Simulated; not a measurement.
# K2OsO2Cl4, r2SCAN: a self-consistent calculation at fixed positions

Program: an electronic-structure code (development build), plane waves with its own PAW datasets. The cell matches entry 2310430 of the Crystallography Open Database, at 0.994 times its volume per atom.

## Input

Lengths are in Å, energies in eV and positions fractional. Keys for the starting density, mixing and convergence are left out.

```yaml
crystal:
  lattice:
    - [-3.488953, 3.488953, 4.367804]
    - [3.488953, -3.488953, 4.367804]
    - [3.488953, 3.488953, -4.367804]
  atoms:
    - { symbol: K, position: [0.75, 0.25, 0.5] }
    - { symbol: K, position: [0.25, 0.75, 0.5] }
    - { symbol: Os, position: [0.0, 0.0, 0.0] }
    - { symbol: O, position: [0.1999, 0.1999, 0.0] }
    - { symbol: O, position: [0.8001, 0.8001, 0.0] }
    - { symbol: Cl, position: [0.2406, 0.2406, 0.4812] }
    - { symbol: Cl, position: [0.2406, 0.7594, 0.0] }
    - { symbol: Cl, position: [0.7594, 0.7594, 0.5188] }
    - { symbol: Cl, position: [0.7594, 0.2406, 0.0] }
kpoints:
  mp_grid: { grid: [4, 4, 4], shift: [0.5, 0.5, 0.5] }
magnetization:
  spin_polarized: false
scf:
  occupations: { method: gaussian, width: 0.2154 }
  lower_state_search: "off"
hamiltonian:
  pseudopotentials: { kind: paw }
  xc: r2scan
basis:
  ecutwfc: 500
```

## Result

- Free energy: -19961.9386 eV per cell, -2217.9932 eV per atom (its zero depends on the PAW datasets)
- Energy extrapolated to zero smearing: -19961.9386 eV per cell
- Valence electrons: 74
- k-points at the start of the run: 11
- Spin: not polarised

Electrons near each atom are the smooth valence density's integral over a sphere (radii in Å: K 1.40, Os 1.40, O 0.95, Cl 1.28). The spheres may overlap, only waves up to 11 Å⁻¹ are summed, and the values aren't ionic charges.

| Atom | Electrons |
|---|---|
| K 1 | 7.80 |
| K 2 | 7.80 |
| Os 3 | 15.84 |
| O 4 | 5.68 |
| O 5 | 5.68 |
| Cl 6 | 6.27 |
| Cl 7 | 6.27 |
| Cl 8 | 6.27 |
| Cl 9 | 6.27 |

Long-wave Fourier components of the smooth valence density, as its integral over the cell times exp(-iG·r), in electrons:

| h k l | d, Å | Re | Im |
|---|---|---|---|
| 1 0 -1 | 5.452 | 17.7 | 0.00 |
| 0 1 0 | 5.452 | 17.7 | 0.00 |
| 0 1 -1 | 5.452 | 17.7 | 0.00 |
| 1 0 0 | 5.452 | 17.7 | 0.00 |
| 1 -1 0 | 4.934 | 9.53 | 0.00 |
| 0 0 1 | 4.934 | 9.53 | 0.00 |
| 1 1 -1 | 4.368 | 10.6 | 0.00 |
| 1 -1 1 | 3.489 | 14.3 | 0.00 |
| 1 -1 -1 | 3.489 | 14.3 | 0.00 |
| 1 1 -2 | 3.271 | 12.9 | 0.00 |
| 2 0 -1 | 3.271 | 12.9 | 0.00 |
| 0 2 -1 | 3.271 | 12.9 | 0.00 |
| 1 1 0 | 3.271 | 12.9 | 0.00 |
| 2 -1 0 | 2.939 | 10.5 | 0.00 |

This state isn't known to be the ground state.
